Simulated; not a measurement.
# B2Tm, HSE06: a self-consistent calculation at fixed positions

Program: an electronic-structure code (development build), plane waves with its own PAW datasets. The cell is a known structure type with other elements put in, at an estimated volume. It was generated, and needn't be a real material.

## Input

Lengths are in Å, energies in eV and positions fractional. Keys for the starting density, mixing and convergence are left out.

```yaml
crystal:
  lattice:
    - [3.234729, 0.0, 0.0]
    - [-1.617365, 2.801358, 0.0]
    - [0.0, 0.0, 3.816162]
  atoms:
    - { symbol: B, position: [0.3333, 0.6667, 0.5] }
    - { symbol: B, position: [0.6666, 0.3333, 0.5] }
    - { symbol: Tm, position: [0.0, 0.0, 0.0] }
kpoints:
  mp_grid: { grid: [4, 4, 3], shift: [0, 0, 0] }
magnetization:
  spin_polarized: false
scf:
  occupations: { method: fermi_dirac, width: 0.0244 }
hamiltonian:
  pseudopotentials: { kind: paw }
  xc: hse06
basis:
  ecutwfc: 420
```

## Result

The hybrid ran on the mesh above. Its free energy and density were then corrected to a 6×6×5 mesh, by adding the change that a PBE run showed between the two meshes.

- Free energy: -13222.4089 eV per cell, -4407.4696 eV per atom (its zero depends on the PAW datasets)
- Valence electrons: 29
- Spin: not polarised

Electrons near each atom are the smooth valence density's integral over a sphere (radii in Å: B 1.15, Tm 1.40). The spheres may overlap, only waves up to 11 Å⁻¹ are summed, and the values aren't ionic charges.

| Atom | Electrons |
|---|---|
| B 1 | 3.01 |
| B 2 | 3.01 |
| Tm 3 | 21.04 |

Long-wave Fourier components of the smooth valence density, as its integral over the cell times exp(-iG·r), in electrons:

| h k l | d, Å | Re | Im |
|---|---|---|---|
| 0 0 1 | 3.816 | 13.9 | 0.00 |
| 0 1 0 | 2.801 | 13.7 | 0.00 |
| 1 -1 0 | 2.801 | 13.7 | 0.00 |
| 1 0 0 | 2.801 | 13.7 | 0.00 |
| 0 1 1 | 2.258 | 13.6 | 0.00 |
| 0 1 -1 | 2.258 | 13.6 | 0.00 |
| 1 -1 1 | 2.258 | 13.6 | 0.00 |
| 1 -1 -1 | 2.258 | 13.6 | 0.00 |
| 1 0 1 | 2.258 | 13.6 | 0.00 |
| 1 0 -1 | 2.258 | 13.6 | 0.00 |
| 0 0 2 | 1.908 | 11.6 | 0.00 |
| 1 -2 0 | 1.617 | 9.15 | 0.00 |
| 1 1 0 | 1.617 | 9.09 | 0.00 |
| 2 -1 0 | 1.617 | 9.09 | 0.00 |

A later search on this cell and these settings reached a state 172 meV per atom lower, so the state above isn't the ground state.
